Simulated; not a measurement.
# B4Fe4Ho2, PBE: a self-consistent calculation at fixed positions

Program: an electronic-structure code (development build), plane waves with its own PAW datasets. The cell is disordered. It was generated, and needn't be a real material.

## Input

Lengths are in Å, energies in eV and positions fractional. Keys for the starting density, mixing and convergence are left out.

```yaml
crystal:
  lattice:
    - [5.069967, -0.110089, -0.462285]
    - [-0.337812, 4.530115, -0.089178]
    - [0.692153, 0.187293, 5.209355]
  atoms:
    - { symbol: B, position: [0.644627, 0.376757, 0.804822] }
    - { symbol: B, position: [0.913216, 0.540016, 0.979003] }
    - { symbol: B, position: [0.947932, 0.311799, 0.464079] }
    - { symbol: B, position: [0.307087, 0.930564, 0.339769] }
    - { symbol: Fe, position: [0.209473, 0.417021, 0.742583] }
    - { symbol: Fe, position: [0.974322, 0.754246, 0.535511] }
    - { symbol: Fe, position: [0.597961, 0.000424, 0.594526] }
    - { symbol: Fe, position: [0.367545, 0.831931, 0.965009] }
    - { symbol: Ho, position: [0.853953, 0.032475, 0.090676] }
    - { symbol: Ho, position: [0.539859, 0.494488, 0.332895] }
kpoints:
  mp_grid: { grid: [4, 4, 4], shift: [0.5, 0.0, 0.0] }
magnetization:
  spin_polarized: false
scf:
  occupations: { method: fermi_dirac }
  lower_state_search: "off"
hamiltonian:
  pseudopotentials: { kind: paw }
  xc: pbe
basis:
  ecutwfc: 420
```

## Result

- Free energy: -41175.0162 eV per cell, -4117.5016 eV per atom (its zero depends on the PAW datasets)
- Energy extrapolated to zero smearing: -41174.3489 eV per cell
- Valence electrons: 118
- k-points at the start of the run: 32
- Spin: not polarised

Electrons near each atom are the smooth valence density's integral over a sphere (radii in Å: B 1.15, Fe 1.40, Ho 1.40). The spheres may overlap, only waves up to 11 Å⁻¹ are summed, and the values aren't ionic charges.

| Atom | Electrons |
|---|---|
| B 1 | 2.82 |
| B 2 | 2.92 |
| B 3 | 2.85 |
| B 4 | 2.89 |
| Fe 5 | 16.10 |
| Fe 6 | 16.15 |
| Fe 7 | 16.31 |
| Fe 8 | 15.92 |
| Ho 9 | 19.43 |
| Ho 10 | 19.44 |

Long-wave Fourier components of the smooth valence density, as its integral over the cell times exp(-iG·r), in electrons:

| h k l | d, Å | Re | Im |
|---|---|---|---|
| 0 0 1 | 5.254 | -6.72 | 3.24 |
| 1 0 0 | 5.066 | -7.97 | 6.32 |
| 0 1 0 | 4.523 | 6.10 | 12.7 |
| 1 0 1 | 3.724 | 20.1 | -1.00 |
| 1 0 -1 | 3.574 | -13.8 | -11.9 |
| 1 -1 0 | 3.544 | 0.37 | 16.2 |
| 0 1 1 | 3.445 | 13.7 | -2.21 |
| 0 1 -1 | 3.411 | 12.9 | -2.54 |
| 1 1 0 | 3.226 | 8.83 | 18.5 |
| 1 -1 1 | 2.967 | -15.1 | -0.10 |
| 1 -1 -1 | 2.910 | 2.25 | 35.0 |
| 1 1 1 | 2.791 | 3.20 | -44.1 |
| 1 1 -1 | 2.709 | 23.8 | 10.6 |
| 0 0 2 | 2.627 | 12.3 | -8.91 |

This state isn't known to be the ground state.
